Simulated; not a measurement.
# S4Ca2, Hartree-Fock: a self-consistent calculation at fixed positions

Program: an electronic-structure code (development build), plane waves with its own PAW datasets. The cell is a known structure type with other elements put in, then strained and with its atoms displaced. It was generated, and needn't be a real material.

## Input

Lengths are in Å, energies in eV and positions fractional. Keys for the starting density, mixing and convergence are left out.

```yaml
crystal:
  lattice:
    - [0.008841, 4.78751, -0.007505]
    - [3.726594, -2.393425, 4.130121]
    - [3.719975, 2.40714, -4.116333]
  atoms:
    - { symbol: S, position: [0.325738, 0.303592, 0.08269] }
    - { symbol: S, position: [0.329233, 0.91602, 0.695211] }
    - { symbol: S, position: [0.713241, 0.156616, 0.312918] }
    - { symbol: S, position: [0.636889, 0.699441, 0.859166] }
    - { symbol: Ca, position: [0.859841, 0.617056, 0.358189] }
    - { symbol: Ca, position: [0.147215, 0.361746, 0.597151] }
kpoints:
  mp_grid: { grid: [3, 2, 2], shift: [0, 0, 0] }
magnetization:
  spin_polarized: false
scf:
  occupations: { method: fermi_dirac, width: 0.0122 }
hamiltonian:
  pseudopotentials: { kind: paw }
  xc: hf
basis:
  ecutwfc: 420
```

## Result

The hybrid ran on the mesh above. Its free energy and density were then corrected to a 4×3×3 mesh, by adding the change that a PBE run showed between the two meshes.

- Free energy: -7150.8407 eV per cell, -1191.8068 eV per atom (its zero depends on the PAW datasets)
- Valence electrons: 44
- k-points at the start of the run: 8
- Spin: not polarised

Electrons near each atom are the smooth valence density's integral over a sphere (radii in Å: S 1.32, Ca 1.40). The spheres may overlap, only waves up to 11 Å⁻¹ are summed, and the values aren't ionic charges.

| Atom | Electrons |
|---|---|
| S 1 | 5.17 |
| S 2 | 5.15 |
| S 3 | 5.25 |
| S 4 | 5.16 |
| Ca 5 | 8.32 |
| Ca 6 | 8.24 |

Long-wave Fourier components of the smooth valence density, as its integral over the cell times exp(-iG·r), in electrons:

| h k l | d, Å | Re | Im |
|---|---|---|---|
| 0 1 0 | 5.535 | -7.25 | -2.27 |
| 0 0 1 | 5.514 | -7.73 | -0.14 |
| 1 -1 1 | 4.145 | -0.32 | 1.33 |
| 1 0 0 | 4.134 | 1.05 | -0.32 |
| 0 1 -1 | 4.119 | 6.26 | -1.21 |
| 1 0 1 | 4.034 | 1.62 | -3.28 |
| 1 -1 0 | 4.020 | 2.18 | 0.20 |
| 0 1 1 | 3.723 | 0.36 | 3.26 |
| 1 -2 1 | 2.884 | 13.8 | 0.71 |
| 1 -1 2 | 2.883 | 11.7 | 2.00 |
| 1 1 0 | 2.881 | -11.8 | -1.44 |
| 1 0 -1 | 2.870 | -13.6 | 1.98 |
| 1 1 1 | 2.773 | 9.80 | 0.28 |
| 1 0 2 | 2.772 | -12.4 | -3.32 |

This state isn't known to be the ground state.
